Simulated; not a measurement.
# Zr4Ag2, r2SCAN: a self-consistent calculation at fixed positions

Program: an electronic-structure code (development build), plane waves with its own PAW datasets. The cell is a known structure type with other elements put in, then strained and with its atoms displaced. It was generated, and needn't be a real material.

## Input

Lengths are in Å, energies in eV and positions fractional. Keys for the starting density, mixing and convergence are left out.

```yaml
crystal:
  lattice:
    - [0.034917, 0.004443, 3.74888]
    - [5.846143, -4.232617, 1.925111]
    - [3.731712, 4.274451, -1.833863]
  atoms:
    - { symbol: Zr, position: [0.23873, 0.874406, 0.344746] }
    - { symbol: Zr, position: [0.709737, 0.191021, 0.721239] }
    - { symbol: Zr, position: [0.125632, 0.54599, 0.783929] }
    - { symbol: Zr, position: [0.9516, 0.431941, 0.174145] }
    - { symbol: Ag, position: [0.479646, 0.824708, 0.910731] }
    - { symbol: Ag, position: [0.475221, 0.151753, 0.129476] }
kpoints:
  mp_grid: { grid: [5, 3, 3], shift: [0.0, 0.5, 0.5] }
magnetization:
  spin_polarized: false
scf:
  occupations: { method: fermi_dirac }
  lower_state_search: "off"
hamiltonian:
  pseudopotentials: { kind: paw }
  xc: r2scan
basis:
  ecutwfc: 500
```

## Result

- Free energy: -31985.3799 eV per cell, -5330.8967 eV per atom (its zero depends on the PAW datasets)
- Energy extrapolated to zero smearing: -31985.2374 eV per cell
- Valence electrons: 86
- k-points at the start of the run: 23
- Spin: not polarised

Electrons near each atom are the smooth valence density's integral over a sphere (radii in Å: Zr 1.40, Ag 1.40). The spheres may overlap, only waves up to 11 Å⁻¹ are summed, and the values aren't ionic charges.

| Atom | Electrons |
|---|---|
| Zr 1 | 9.66 |
| Zr 2 | 9.74 |
| Zr 3 | 9.94 |
| Zr 4 | 9.94 |
| Ag 5 | 18.17 |
| Ag 6 | 18.34 |

Long-wave Fourier components of the smooth valence density, as its integral over the cell times exp(-iG·r), in electrons:

| h k l | d, Å | Re | Im |
|---|---|---|---|
| 0 1 0 | 7.174 | 9.71 | -2.35 |
| 0 0 1 | 5.663 | 25.1 | -0.87 |
| 0 1 1 | 4.656 | -6.54 | -5.96 |
| 0 1 -1 | 4.260 | 12.6 | 5.78 |
| 0 2 0 | 3.587 | -7.71 | 1.88 |
| 1 1 0 | 3.500 | -12.0 | -2.21 |
| 1 0 -1 | 3.455 | -10.9 | 0.05 |
| 1 0 0 | 3.434 | -17.4 | -6.87 |
| 1 1 -1 | 3.428 | -14.1 | -10.4 |
| 0 2 1 | 3.163 | -3.81 | -4.73 |
| 1 2 0 | 2.920 | 24.3 | 0.22 |
| 0 2 -1 | 2.913 | -6.80 | 2.96 |
| 1 -1 -1 | 2.871 | 9.17 | 6.04 |
| 0 0 2 | 2.832 | -10.6 | -0.19 |

This state isn't known to be the ground state.
